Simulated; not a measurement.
# V2I2O2, RPBE +U with spin-orbit coupling: a self-consistent calculation at fixed positions

Program: an electronic-structure code (development build), plane waves with its own PAW datasets. The cell is a known structure type with other elements put in, at an estimated volume. It was generated, and needn't be a real material.

## Input

Lengths are in Å, energies in eV and positions fractional. Keys for the starting density, mixing and convergence are left out.

```yaml
crystal:
  lattice:
    - [4.24484, 0.0, 0.0]
    - [0.0, 3.705813, 0.0]
    - [0.0, 0.0, 8.882722]
  atoms:
    - { symbol: V, position: [0.0, 0.5, 0.1148], spin: 2, spin_axis: [0.0, 0.0, 1.0] }
    - { symbol: V, position: [0.5, 0.0, 0.8852], spin: 2, spin_axis: [0.0, 0.0, 1.0] }
    - { symbol: I, position: [0.0, 0.0, 0.3279] }
    - { symbol: I, position: [0.5, 0.5, 0.6721] }
    - { symbol: O, position: [0.0, 0.0, 0.9542] }
    - { symbol: O, position: [0.5, 0.5, 0.0458] }
kpoints:
  mp_grid: { grid: [4, 5, 2], shift: [0.0, 0.0, 0.0] }
magnetization:
  noncollinear: true
  spin_orbit: true
scf:
  occupations: { method: fermi_dirac, width: 0.0148 }
hamiltonian:
  pseudopotentials: { kind: paw_fr }
  xc: rpbe
  hubbard:
    projectors: all-electron-ortho-atomic
    sites: [{ species: V, l: d, u_eff: 5.14 }]
basis:
  ecutwfc: 420
```

## Result

- Free energy: -22018.7584 eV per cell, -3669.7931 eV per atom (its zero depends on the PAW datasets)
- Energy extrapolated to zero smearing: -22018.7584 eV per cell
- Valence electrons: 72
- k-points at the start of the run: 18
- Spin: spinor wavefunctions
- Total spin moment of the cell: about (0.0, 0.0, 4.0) μB

Electrons near each atom are the smooth valence density's integral over a sphere (radii in Å: V 1.40, I 1.40, O 0.95). The spheres may overlap, only waves up to 11 Å⁻¹ are summed, and the values aren't ionic charges. The spin moments are the program's own, under a smooth weight round each atom that overlaps its neighbours', so an atom can show some of a neighbour's spin and they needn't add up to the total.

| Atom | Electrons | Spin moment (x, y, z), μB |
|---|---|---|
| V 1 | 11.72 | 0.00, 0.00, 1.85 |
| V 2 | 11.72 | 0.00, 0.00, 1.85 |
| I 3 | 15.22 | 0.00, 0.00, -0.04 |
| I 4 | 15.22 | 0.00, 0.00, -0.04 |
| O 5 | 5.60 | 0.00, 0.00, 0.02 |
| O 6 | 5.60 | 0.00, 0.00, 0.02 |

Eigenvalues of the Hubbard occupation matrices (spin and orbital together):

- V 1 3d: 0.04 0.04 0.07 0.10 0.16 0.19 0.25 0.34 0.99 1.00
- V 2 3d: 0.04 0.04 0.07 0.10 0.16 0.19 0.25 0.34 0.99 1.00

Long-wave Fourier components of the smooth valence density, as its integral over the cell times exp(-iG·r), in electrons:

| h k l | d, Å | Re | Im |
|---|---|---|---|
| 0 0 1 | 8.883 | 14.5 | 0.00 |
| 0 0 2 | 4.441 | -3.17 | 0.00 |
| 1 0 1 | 3.830 | 0.00 | -31.0 |
| 1 0 -1 | 3.830 | 0.00 | 31.0 |
| 0 1 1 | 3.420 | 0.00 | -5.49 |
| 0 1 -1 | 3.420 | 0.00 | 5.49 |
| 1 0 2 | 3.069 | 0.00 | 5.53 |
| 1 0 -2 | 3.069 | 0.00 | -5.53 |
| 0 0 3 | 2.961 | 16.6 | 0.00 |
| 0 1 2 | 2.845 | 0.00 | 36.3 |
| 0 1 -2 | 2.845 | 0.00 | -36.3 |
| 1 1 0 | 2.792 | 12.1 | 0.00 |
| 1 -1 0 | 2.792 | 12.1 | 0.00 |
| 1 1 1 | 2.663 | -11.8 | 0.00 |

A later search on this cell and these settings reached a state 1.7 meV per atom lower, so the state above isn't the ground state.
